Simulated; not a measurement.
# Ti2Te2, PBE: a self-consistent calculation at fixed positions

Program: an electronic-structure code (development build), plane waves with its own PAW datasets. The cell is a known structure type with other elements put in, at an estimated volume. It was generated, and needn't be a real material.

## Input

Lengths are in Å, energies in eV and positions fractional. Keys for the starting density, mixing and convergence are left out.

```yaml
crystal:
  lattice:
    - [3.02243926, 3.02243926, 0.0]
    - [-3.02243926, 3.02243926, 0.0]
    - [0.0, 0.0, 6.04487853]
  atoms:
    - { symbol: Ti, position: [0.0, 0.0, 0.0], spin: 0.0 }
    - { symbol: Ti, position: [0.5, 0.5, 0.5], spin: 3.44 }
    - { symbol: Te, position: [0.0, 0.0, 0.5], spin: 0.6 }
    - { symbol: Te, position: [0.5, 0.5, 0.0], spin: 0.6 }
kpoints:
  mp_grid: { grid: [4, 4, 3], shift: [0.0, 0.0, 0.0] }
magnetization:
  spin_polarized: true
scf:
  occupations: { method: fermi_dirac, width: 0.0673 }
  lower_state_search: "off"
hamiltonian:
  pseudopotentials: { kind: paw }
  xc: pbe
basis:
  ecutwfc: 420
```

## Result

- Free energy: -18960.2559 eV per cell, -4740.0640 eV per atom (its zero depends on the PAW datasets)
- Valence electrons: 56
- Spin: collinear
- Total spin moment of the cell: about 0.0 μB

Electrons near each atom are the smooth valence density's integral over a sphere (radii in Å: Ti 1.40, Te 1.40). The spheres may overlap, only waves up to 11 Å⁻¹ are summed, and the values aren't ionic charges. The spin moments are the program's own, from other spheres that don't overlap.

| Atom | Electrons | Spin moment, μB |
|---|---|---|
| Ti 1 | 10.54 | -1.44 |
| Ti 2 | 10.54 | 1.44 |
| Te 3 | 14.18 | -0.02 |
| Te 4 | 14.18 | 0.02 |

Long-wave Fourier components of the smooth valence density, as its integral over the cell times exp(-iG·r), in electrons:

| h k l | d, Å | Re | Im |
|---|---|---|---|
| 0 1 1 | 3.490 | -5.05 | 0.00 |
| 0 1 -1 | 3.490 | -5.05 | 0.00 |
| 1 0 1 | 3.490 | -5.05 | 0.00 |
| 1 0 -1 | 3.490 | -5.05 | 0.00 |
| 0 0 2 | 3.022 | 33.4 | 0.00 |
| 1 1 0 | 3.022 | 33.5 | 0.00 |
| 1 -1 0 | 3.022 | 33.5 | 0.00 |
| 1 1 2 | 2.137 | 23.7 | 0.00 |
| 1 1 -2 | 2.137 | 23.7 | 0.00 |
| 1 -1 2 | 2.137 | 23.7 | 0.00 |
| 1 -1 -2 | 2.137 | 23.7 | 0.00 |
| 0 2 0 | 2.137 | 23.7 | 0.00 |
| 2 0 0 | 2.137 | 23.7 | 0.00 |
| 0 1 3 | 1.823 | -1.85 | 0.00 |

This state isn't known to be the ground state.
